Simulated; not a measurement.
# Tl3La, RPBE: a self-consistent calculation at fixed positions

Program: an electronic-structure code (development build), plane waves with its own PAW datasets. The cell is strained, with displaced atoms. It was generated, and needn't be a real material.

## Input

Lengths are in Å, energies in eV and positions fractional. Keys for the starting density, mixing and convergence are left out.

```yaml
crystal:
  lattice:
    - [4.88116, -0.026597, 0.061388]
    - [-0.026597, 4.886366, 0.004573]
    - [0.061388, 0.004573, 4.845357]
  atoms:
    - { symbol: Tl, position: [0.963512, 0.507257, 0.46791] }
    - { symbol: Tl, position: [0.472094, 0.975144, 0.511908] }
    - { symbol: Tl, position: [0.535886, 0.469854, 0.946117] }
    - { symbol: La, position: [0.943551, 0.962192, 0.033753] }
kpoints:
  mp_grid: { grid: [4, 4, 4], shift: [0.0, 0.0, 0.0] }
magnetization:
  spin_polarized: false
scf:
  occupations: { method: gaussian, width: 0.2019 }
  lower_state_search: "off"
hamiltonian:
  pseudopotentials: { kind: paw }
  xc: rpbe
basis:
  ecutwfc: 420
```

## Result

- Free energy: -40637.7669 eV per cell, -10159.4417 eV per atom (its zero depends on the PAW datasets)
- Energy extrapolated to zero smearing: -40637.7423 eV per cell
- Valence electrons: 50
- k-points at the start of the run: 36
- Spin: not polarised

Electrons near each atom are the smooth valence density's integral over a sphere (radii in Å: Tl 1.40, La 1.40). The spheres may overlap, only waves up to 11 Å⁻¹ are summed, and the values aren't ionic charges.

| Atom | Electrons |
|---|---|
| Tl 1 | 11.34 |
| Tl 2 | 11.32 |
| Tl 3 | 11.34 |
| La 4 | 8.25 |

Long-wave Fourier components of the smooth valence density, as its integral over the cell times exp(-iG·r), in electrons:

| h k l | d, Å | Re | Im |
|---|---|---|---|
| 0 1 0 | 4.886 | -2.95 | 1.83 |
| 1 0 0 | 4.880 | -3.14 | 5.25 |
| 0 0 1 | 4.844 | -3.34 | 0.53 |
| 1 0 1 | 3.482 | -2.36 | -2.70 |
| 1 -1 0 | 3.472 | -3.47 | -4.93 |
| 0 1 1 | 3.444 | -2.05 | -3.27 |
| 0 1 -1 | 3.437 | -3.51 | -0.45 |
| 1 1 0 | 3.434 | -3.36 | -1.55 |
| 1 0 -1 | 3.395 | -2.87 | 8.49 |
| 1 -1 1 | 2.844 | 22.2 | 1.78 |
| 1 1 1 | 2.827 | 21.6 | 7.28 |
| 1 -1 -1 | 2.800 | 20.6 | -2.18 |
| 1 1 -1 | 2.776 | 20.3 | 2.51 |
| 0 2 0 | 2.443 | 17.6 | 4.30 |

This state isn't known to be the ground state.
